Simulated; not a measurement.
# SnNbRhMo2Zn2O8, r2SCAN: a self-consistent calculation at fixed positions

Program: an electronic-structure code (development build), plane waves with its own PAW datasets. The cell is a stack of two films. It was generated, and needn't be a real material.

## Input

Lengths are in Å, energies in eV and positions fractional. Keys for the starting density, mixing and convergence are left out.

```yaml
crystal:
  lattice:
    - [6.071569, -0.060195, -0.039884]
    - [-0.046817, 4.658878, -0.002173]
    - [-0.051513, -0.003609, 7.916535]
  atoms:
    - { symbol: Sn, position: [0.585783, 0.267531, 0.134677] }
    - { symbol: Nb, position: [0.341128, 0.765284, 0.138918] }
    - { symbol: Rh, position: [0.840727, 0.768551, 0.135698] }
    - { symbol: Mo, position: [0.693716, 0.960985, 0.717069] }
    - { symbol: Mo, position: [0.073263, 0.477217, 0.712824] }
    - { symbol: Zn, position: [0.568827, 0.468535, 0.402849] }
    - { symbol: Zn, position: [0.187852, 0.971147, 0.396481] }
    - { symbol: O, position: [0.504105, 0.120292, 0.86876] }
    - { symbol: O, position: [0.512845, 0.820537, 0.55481] }
    - { symbol: O, position: [0.255057, 0.314268, 0.551863] }
    - { symbol: O, position: [0.270177, 0.613027, 0.874163] }
    - { symbol: O, position: [0.784288, 0.277663, 0.588094] }
    - { symbol: O, position: [0.778272, 0.639854, 0.850063] }
    - { symbol: O, position: [0.98709, 0.139899, 0.852426] }
    - { symbol: O, position: [0.990999, 0.769546, 0.571785] }
kpoints:
  mp_grid: { grid: [3, 4, 3], shift: [0.5, 0.5, 0.0] }
magnetization:
  spin_polarized: false
scf:
  occupations: { method: cold, width: 0.0429 }
  lower_state_search: "off"
hamiltonian:
  pseudopotentials: { kind: paw }
  xc: r2scan
basis:
  ecutwfc: 500
```

## Result

- Free energy: -38147.7345 eV per cell, -2543.1823 eV per atom (its zero depends on the PAW datasets)
- Energy extrapolated to zero smearing: -38147.7352 eV per cell
- Valence electrons: 144
- k-points at the start of the run: 18
- Spin: not polarised

Electrons near each atom are the smooth valence density's integral over a sphere (radii in Å: Sn 1.40, Nb 1.40, Rh 1.40, Mo 1.40, Zn 1.40, O 0.95). The spheres may overlap, only waves up to 11 Å⁻¹ are summed, and the values aren't ionic charges.

| Atom | Electrons |
|---|---|
| Sn 1 | 12.43 |
| Nb 2 | 11.14 |
| Rh 3 | 15.91 |
| Mo 4 | 13.62 |
| Mo 5 | 13.43 |
| Zn 6 | 11.35 |
| Zn 7 | 11.36 |
| O 8 | 5.67 |
| O 9 | 5.75 |
| O 10 | 5.69 |
| O 11 | 5.67 |
| O 12 | 5.76 |
| O 13 | 5.68 |
| O 14 | 5.62 |
| O 15 | 5.77 |

Long-wave Fourier components of the smooth valence density, as its integral over the cell times exp(-iG·r), in electrons:

| h k l | d, Å | Re | Im |
|---|---|---|---|
| 0 0 1 | 7.916 | -3.51 | 7.96 |
| 1 0 0 | 6.070 | -5.88 | 11.2 |
| 1 0 -1 | 4.848 | 1.20 | -6.73 |
| 1 0 1 | 4.787 | -6.29 | 24.6 |
| 0 1 0 | 4.658 | 0.99 | 13.1 |
| 0 1 -1 | 4.017 | -7.43 | 8.61 |
| 0 1 1 | 4.013 | 9.71 | 5.51 |
| 0 0 2 | 3.958 | -6.08 | -15.8 |
| 1 -1 0 | 3.732 | -0.45 | -8.00 |
| 1 1 0 | 3.660 | 0.34 | 12.0 |
| 1 -1 -1 | 3.385 | 23.8 | 14.9 |
| 1 -1 1 | 3.366 | -34.4 | -12.8 |
| 1 0 -2 | 3.336 | -21.8 | -5.58 |
| 1 1 -1 | 3.333 | 3.42 | 34.4 |

This state isn't known to be the ground state.
